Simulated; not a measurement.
# Au4Bi8, PBE: a self-consistent calculation at fixed positions

Program: an electronic-structure code (development build), plane waves with its own PAW datasets. The cell is a known structure type with other elements put in, then strained and with its atoms displaced. It was generated, and needn't be a real material.

## Input

Lengths are in Å, energies in eV and positions fractional. Keys for the starting density, mixing and convergence are left out.

```yaml
crystal:
  lattice:
    - [6.63453, 0.023209, -0.016026]
    - [0.023209, 6.611449, -0.019549]
    - [-0.016026, -0.019549, 6.628497]
  atoms:
    - { symbol: Au, position: [0.994105, 0.983181, 0.01264] }
    - { symbol: Au, position: [0.469625, 0.014075, 0.52527] }
    - { symbol: Au, position: [0.45107, 0.555021, 0.998776] }
    - { symbol: Au, position: [0.994048, 0.484261, 0.489974] }
    - { symbol: Bi, position: [0.408596, 0.41556, 0.380871] }
    - { symbol: Bi, position: [0.132837, 0.61638, 0.833432] }
    - { symbol: Bi, position: [0.90801, 0.152504, 0.584778] }
    - { symbol: Bi, position: [0.631344, 0.847674, 0.128357] }
    - { symbol: Bi, position: [0.604596, 0.626564, 0.647602] }
    - { symbol: Bi, position: [0.926315, 0.400252, 0.110732] }
    - { symbol: Bi, position: [0.162507, 0.862044, 0.386677] }
    - { symbol: Bi, position: [0.364381, 0.124382, 0.907272] }
kpoints:
  mp_grid: { grid: [3, 3, 3], shift: [0.5, 0.5, 0.0] }
magnetization:
  spin_polarized: false
scf:
  occupations: { method: fermi_dirac }
  lower_state_search: "off"
hamiltonian:
  pseudopotentials: { kind: paw }
  xc: pbe
basis:
  ecutwfc: 420
```

## Result

- Free energy: -151762.0693 eV per cell, -12646.8391 eV per atom (its zero depends on the PAW datasets)
- Energy extrapolated to zero smearing: -151761.9924 eV per cell
- Valence electrons: 196
- k-points at the start of the run: 14
- Spin: not polarised

Electrons near each atom are the smooth valence density's integral over a sphere (radii in Å: Au 1.40, Bi 1.40). The spheres may overlap, only waves up to 11 Å⁻¹ are summed, and the values aren't ionic charges.

| Atom | Electrons |
|---|---|
| Au 1 | 17.99 |
| Au 2 | 18.08 |
| Au 3 | 18.39 |
| Au 4 | 18.33 |
| Bi 5 | 13.05 |
| Bi 6 | 13.22 |
| Bi 7 | 13.07 |
| Bi 8 | 13.08 |
| Bi 9 | 13.09 |
| Bi 10 | 12.99 |
| Bi 11 | 13.08 |
| Bi 12 | 12.93 |

Long-wave Fourier components of the smooth valence density, as its integral over the cell times exp(-iG·r), in electrons:

| h k l | d, Å | Re | Im |
|---|---|---|---|
| 1 0 0 | 6.634 | 0.56 | -14.2 |
| 0 0 1 | 6.628 | -1.79 | 0.74 |
| 0 1 0 | 6.611 | -6.78 | 8.84 |
| 1 0 -1 | 4.700 | -2.55 | 1.81 |
| 1 1 0 | 4.699 | 0.37 | -10.0 |
| 0 1 -1 | 4.695 | 1.18 | 9.68 |
| 1 0 1 | 4.678 | 2.58 | -4.05 |
| 0 1 1 | 4.667 | 2.09 | 8.15 |
| 1 -1 0 | 4.667 | -2.52 | 10.3 |
| 1 1 -1 | 3.848 | 17.4 | 6.83 |
| 1 1 1 | 3.820 | 17.9 | 3.62 |
| 1 -1 1 | 3.817 | 31.7 | 5.77 |
| 1 -1 -1 | 3.814 | 29.5 | 10.5 |
| 2 0 0 | 3.317 | 55.3 | 11.9 |

This state isn't known to be the ground state.
